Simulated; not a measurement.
# O6F2Mn4Ga2, a composed functional: a self-consistent calculation at fixed positions

Program: an electronic-structure code (development build), plane waves with its own PAW datasets. The cell is a known structure type with other elements put in, at an estimated volume. It was generated, and needn't be a real material.

## Input

Lengths are in Å, energies in eV and positions fractional. Keys for the starting density, mixing and convergence are left out.

```yaml
crystal:
  lattice:
    - [4.344439, 2.508777, 0.0]
    - [4.344439, -2.508777, 0.0]
    - [2.887947, 0.0, -9.399113]
  atoms:
    - { symbol: O, position: [0.0608, 0.9392, 0.25] }
    - { symbol: O, position: [0.9392, 0.0608, 0.75] }
    - { symbol: F, position: [0.5, 0.0, 0.0] }
    - { symbol: F, position: [0.0, 0.5, 0.5] }
    - { symbol: Mn, position: [0.4378, 0.9356, 0.1814] }
    - { symbol: Mn, position: [0.0644, 0.5622, 0.3186] }
    - { symbol: Mn, position: [0.5622, 0.0644, 0.8186] }
    - { symbol: Mn, position: [0.9356, 0.4378, 0.6814] }
    - { symbol: Ga, position: [0.7503, 0.2497, 0.25] }
    - { symbol: Ga, position: [0.2497, 0.7503, 0.75] }
    - { symbol: O, position: [0.5602, 0.7486, 0.7522] }
    - { symbol: O, position: [0.2514, 0.4398, 0.7478] }
    - { symbol: O, position: [0.4398, 0.2514, 0.2478] }
    - { symbol: O, position: [0.7486, 0.5602, 0.2522] }
kpoints:
  mp_grid: { grid: [4, 4, 2], shift: [0.5, 0.5, 0.5] }
magnetization:
  spin_polarized: false
scf:
  occupations: { method: fermi_dirac }
  lower_state_search: "off"
hamiltonian:
  pseudopotentials: { kind: paw }
  xc: { exchange: r2scan, correlation: pbe }
total_charge: -1
basis:
  ecutwfc: 500
```

## Result

- Free energy: -28199.2442 eV per cell, -2014.2317 eV per atom (its zero depends on the PAW datasets)
- Energy extrapolated to zero smearing: -28199.0241 eV per cell
- Valence electrons: 137
- k-points at the start of the run: 10
- Spin: not polarised

Electrons near each atom are the smooth valence density's integral over a sphere (radii in Å: O 0.95, F 0.96, Mn 1.40, Ga 1.40). The spheres may overlap, only waves up to 11 Å⁻¹ are summed, and the values aren't ionic charges.

| Atom | Electrons |
|---|---|
| O 1 | 6.10 |
| O 2 | 6.10 |
| F 3 | 6.96 |
| F 4 | 6.96 |
| Mn 5 | 16.19 |
| Mn 6 | 16.19 |
| Mn 7 | 16.19 |
| Mn 8 | 16.19 |
| Ga 9 | 16.08 |
| Ga 10 | 16.08 |
| O 11 | 6.08 |
| O 12 | 6.08 |
| O 13 | 6.08 |
| O 14 | 6.08 |

Long-wave Fourier components of the smooth valence density, as its integral over the cell times exp(-iG·r), in electrons:

| h k l | d, Å | Re | Im |
|---|---|---|---|
| 0 0 2 | 4.700 | -74.5 | 0.00 |
| 0 1 0 | 4.295 | -0.23 | 0.00 |
| 1 0 0 | 4.295 | -0.23 | 0.00 |
| 1 1 0 | 4.153 | -22.7 | 0.00 |
| 0 1 1 | 4.152 | 24.8 | 0.00 |
| 1 0 1 | 4.152 | -24.8 | 0.00 |
| 0 1 -1 | 3.700 | 35.8 | 0.00 |
| 1 0 -1 | 3.700 | -35.8 | 0.00 |
| 1 1 2 | 3.697 | -37.8 | 0.00 |
| 0 1 2 | 3.441 | -0.03 | 0.00 |
| 1 0 2 | 3.441 | -0.03 | 0.00 |
| 0 1 -2 | 2.955 | 0.28 | 0.00 |
| 1 0 -2 | 2.955 | 0.28 | 0.00 |
| 1 1 -2 | 2.738 | 8.96 | 0.00 |

This state isn't known to be the ground state.
